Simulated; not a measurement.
# CdCrF6, PBE: a self-consistent calculation at fixed positions

Program: an electronic-structure code (development build), plane waves with its own PAW datasets. The cell matches entry 1525283 of the Crystallography Open Database, at 1.030 times its volume per atom.

## Input

Lengths are in Å, energies in eV and positions fractional. Keys for the starting density, mixing and convergence are left out.

```yaml
crystal:
  lattice:
    - [2.595463, 4.495473, 0.0]
    - [-2.595463, 4.495473, 0.0]
    - [0.0, -2.996982, 4.738154]
  atoms:
    - { symbol: Cd, position: [0.5, 0.5, 0.5] }
    - { symbol: Cr, position: [0.0, 0.0, 0.0] }
    - { symbol: F, position: [0.22, 0.63, 0.775] }
    - { symbol: F, position: [0.925, 0.22, 0.775] }
    - { symbol: F, position: [0.63, 0.925, 0.775] }
    - { symbol: F, position: [0.78, 0.37, 0.225] }
    - { symbol: F, position: [0.075, 0.78, 0.225] }
    - { symbol: F, position: [0.37, 0.075, 0.225] }
kpoints:
  mp_grid: { grid: [4, 4, 4], shift: [0.0, 0.0, 0.5] }
magnetization:
  spin_polarized: false
scf:
  occupations: { method: fermi_dirac }
  lower_state_search: "off"
hamiltonian:
  pseudopotentials: { kind: paw }
  xc: pbe
basis:
  ecutwfc: 420
```

## Result

- Free energy: -16483.8958 eV per cell, -2060.4870 eV per atom (its zero depends on the PAW datasets)
- Energy extrapolated to zero smearing: -16483.7144 eV per cell
- Valence electrons: 76
- k-points at the start of the run: 12
- Spin: not polarised

Electrons near each atom are the smooth valence density's integral over a sphere (radii in Å: Cd 1.40, Cr 1.40, F 0.96). The spheres may overlap, only waves up to 11 Å⁻¹ are summed, and the values aren't ionic charges.

| Atom | Electrons |
|---|---|
| Cd 1 | 18.52 |
| Cr 2 | 14.70 |
| F 3 | 6.69 |
| F 4 | 6.69 |
| F 5 | 6.69 |
| F 6 | 6.69 |
| F 7 | 6.69 |
| F 8 | 6.69 |

Long-wave Fourier components of the smooth valence density, as its integral over the cell times exp(-iG·r), in electrons:

| h k l | d, Å | Re | Im |
|---|---|---|---|
| 0 0 1 | 4.738 | 0.79 | 0.00 |
| 0 1 0 | 4.286 | -0.16 | 0.00 |
| 1 0 0 | 4.286 | -0.16 | 0.00 |
| 1 1 -1 | 4.286 | -0.16 | 0.00 |
| 0 1 -1 | 3.799 | 28.6 | 0.00 |
| 1 0 -1 | 3.799 | 28.6 | 0.00 |
| 1 1 0 | 3.799 | 28.6 | 0.00 |
| 0 1 1 | 2.788 | 20.0 | 0.00 |
| 1 0 1 | 2.788 | 20.0 | 0.00 |
| 1 1 -2 | 2.788 | 20.0 | 0.00 |
| 1 -1 0 | 2.595 | 6.42 | 0.00 |
| 1 2 -1 | 2.595 | 6.42 | 0.00 |
| 2 1 -1 | 2.595 | 6.42 | 0.00 |
| 0 1 -2 | 2.403 | -6.57 | 0.00 |

This state isn't known to be the ground state.
